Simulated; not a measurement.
# Te6V6Pt, PBE: a self-consistent calculation at fixed positions

Program: an electronic-structure code (development build), plane waves with its own PAW datasets. The cell is a known structure type with other elements put in, then strained and with its atoms displaced. It was generated, and needn't be a real material.

## Input

Lengths are in Å, energies in eV and positions fractional. Keys for the starting density, mixing and convergence are left out.

```yaml
crystal:
  lattice:
    - [-0.011882, 4.478502, -0.020979]
    - [8.479967, -2.261862, 0.004385]
    - [4.270245, 0.025243, -7.814535]
  atoms:
    - { symbol: Te, position: [0.89028, 0.761373, 0.653366] }
    - { symbol: Te, position: [0.135313, 0.242162, 0.329088] }
    - { symbol: V, position: [0.72866, 0.42154, 0.704287] }
    - { symbol: V, position: [0.287456, 0.582258, 0.311975] }
    - { symbol: Pt, position: [0.985314, 0.014279, 0.983281] }
    - { symbol: V, position: [0.838178, 0.678806, 0.387462] }
    - { symbol: V, position: [0.14856, 0.302345, 0.634741] }
    - { symbol: Te, position: [0.829598, 0.639391, 0.097672] }
    - { symbol: Te, position: [0.172085, 0.358782, 0.906546] }
    - { symbol: Te, position: [0.530475, 0.098582, 0.738446] }
    - { symbol: Te, position: [0.457568, 0.90994, 0.245812] }
    - { symbol: V, position: [0.669289, 0.363416, 0.468004] }
    - { symbol: V, position: [0.340406, 0.641164, 0.559144] }
kpoints:
  mp_grid: { grid: [4, 3, 3], shift: [0.5, 0.5, 0.5] }
magnetization:
  spin_polarized: false
scf:
  occupations: { method: fermi_dirac }
  lower_state_search: "off"
hamiltonian:
  pseudopotentials: { kind: paw }
  xc: pbe
basis:
  ecutwfc: 420
```

## Result

- Free energy: -71879.0423 eV per cell, -5529.1571 eV per atom (its zero depends on the PAW datasets)
- Energy extrapolated to zero smearing: -71878.8110 eV per cell
- Valence electrons: 192
- k-points at the start of the run: 18
- Spin: not polarised

Electrons near each atom are the smooth valence density's integral over a sphere (radii in Å: Te 1.40, V 1.40, Pt 1.40). The spheres may overlap, only waves up to 11 Å⁻¹ are summed, and the values aren't ionic charges.

| Atom | Electrons |
|---|---|
| Te 1 | 14.18 |
| Te 2 | 14.06 |
| V 3 | 12.57 |
| V 4 | 12.47 |
| Pt 5 | 16.87 |
| V 6 | 12.53 |
| V 7 | 12.48 |
| Te 8 | 14.12 |
| Te 9 | 14.22 |
| Te 10 | 14.33 |
| Te 11 | 14.21 |
| V 12 | 12.67 |
| V 13 | 12.44 |

Long-wave Fourier components of the smooth valence density, as its integral over the cell times exp(-iG·r), in electrons:

| h k l | d, Å | Re | Im |
|---|---|---|---|
| 0 0 1 | 7.811 | -23.6 | 4.11 |
| 0 1 1 | 7.464 | 53.4 | -2.80 |
| 0 1 0 | 7.433 | -21.6 | -2.30 |
| 0 1 2 | 4.447 | 11.9 | 3.25 |
| 0 1 -1 | 4.427 | 2.54 | -3.30 |
| 1 -1 0 | 4.299 | 16.2 | -0.13 |
| 1 0 0 | 4.277 | 16.2 | 0.00 |
| 0 2 1 | 4.237 | 17.8 | -0.28 |
| 1 0 1 | 4.008 | 7.45 | 2.36 |
| 1 -1 -1 | 3.991 | 2.37 | 4.52 |
| 0 0 2 | 3.906 | -9.93 | -2.15 |
| 0 2 2 | 3.732 | -2.89 | 3.37 |
| 0 2 0 | 3.716 | -11.7 | -4.07 |
| 1 -1 1 | 3.575 | 20.9 | 4.41 |

This state isn't known to be the ground state.
